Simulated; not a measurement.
# V2Na2F4O4, r2SCAN +U: a self-consistent calculation at fixed positions

Program: an electronic-structure code (development build), plane waves with its own PAW datasets. The cell is strained, with displaced atoms. It was generated, and needn't be a real material.

## Input

Lengths are in Å, energies in eV and positions fractional. Keys for the starting density, mixing and convergence are left out.

```yaml
crystal:
  lattice:
    - [6.482824, -0.152635, 0.012557]
    - [-0.086874, 3.733632, 0.030641]
    - [-2.536254, 0.11705, 6.63078]
  atoms:
    - { symbol: V, position: [0.370546, 0.250666, 0.297586] }
    - { symbol: V, position: [0.588292, 0.733174, 0.688278] }
    - { symbol: Na, position: [0.120117, 0.19367, 0.684361] }
    - { symbol: Na, position: [0.841468, 0.742583, 0.262073] }
    - { symbol: F, position: [0.140465, 0.275071, 0.373567] }
    - { symbol: F, position: [0.848945, 0.76441, 0.62918] }
    - { symbol: F, position: [0.631522, 0.250378, 0.267638] }
    - { symbol: F, position: [0.352911, 0.724926, 0.729369] }
    - { symbol: O, position: [0.605123, 0.215003, 0.590364] }
    - { symbol: O, position: [0.421959, 0.805227, 0.360155] }
    - { symbol: O, position: [0.220378, 0.224376, 0.039346] }
    - { symbol: O, position: [0.820838, 0.76062, 0.950009] }
kpoints:
  mp_grid: { grid: [3, 5, 3], shift: [0.0, 0.5, 0.5] }
magnetization:
  spin_polarized: false
scf:
  occupations: { method: gaussian, width: 0.2477 }
  lower_state_search: "off"
hamiltonian:
  pseudopotentials: { kind: paw }
  xc: r2scan
  hubbard:
    projectors: all-electron-ortho-atomic
    sites: [{ species: V, l: d, u: 2.26, j: 0.55 }]
basis:
  ecutwfc: 500
```

## Result

- Free energy: -14327.8036 eV per cell, -1193.9836 eV per atom (its zero depends on the PAW datasets)
- Energy extrapolated to zero smearing: -14327.8036 eV per cell
- Valence electrons: 96
- k-points at the start of the run: 23
- Spin: not polarised

Electrons near each atom are the smooth valence density's integral over a sphere (radii in Å: V 1.40, Na 1.40, F 0.96, O 0.95). The spheres may overlap, only waves up to 11 Å⁻¹ are summed, and the values aren't ionic charges.

| Atom | Electrons |
|---|---|
| V 1 | 14.33 |
| V 2 | 13.58 |
| Na 3 | 8.32 |
| Na 4 | 8.33 |
| F 5 | 6.80 |
| F 6 | 6.77 |
| F 7 | 6.80 |
| F 8 | 6.84 |
| O 9 | 5.68 |
| O 10 | 5.78 |
| O 11 | 5.56 |
| O 12 | 5.46 |

Eigenvalues of the Hubbard occupation matrices (for one spin):

- V 1 3d: 0.22 0.30 0.31 0.33 0.38
- V 2 3d: 0.21 0.27 0.33 0.34 0.38

Long-wave Fourier components of the smooth valence density, as its integral over the cell times exp(-iG·r), in electrons:

| h k l | d, Å | Re | Im |
|---|---|---|---|
| 0 0 1 | 6.635 | -19.8 | -1.94 |
| 1 0 0 | 6.056 | -13.1 | -0.60 |
| 1 0 -1 | 5.562 | 14.2 | -1.87 |
| 1 0 1 | 3.845 | 3.16 | 1.91 |
| 0 1 0 | 3.730 | 3.79 | 0.19 |
| 1 0 -2 | 3.475 | 2.08 | 1.48 |
| 0 0 2 | 3.317 | -27.1 | -4.58 |
| 0 1 1 | 3.275 | -20.5 | 3.40 |
| 1 -1 0 | 3.231 | 25.5 | 0.02 |
| 0 1 -1 | 3.228 | 18.1 | 1.24 |
| 2 0 -1 | 3.220 | -21.1 | 1.52 |
| 1 -1 -1 | 3.170 | 18.7 | -4.85 |
| 1 1 0 | 3.124 | -23.9 | -2.29 |
| 1 1 -1 | 3.030 | -16.2 | -4.48 |

This state isn't known to be the ground state.
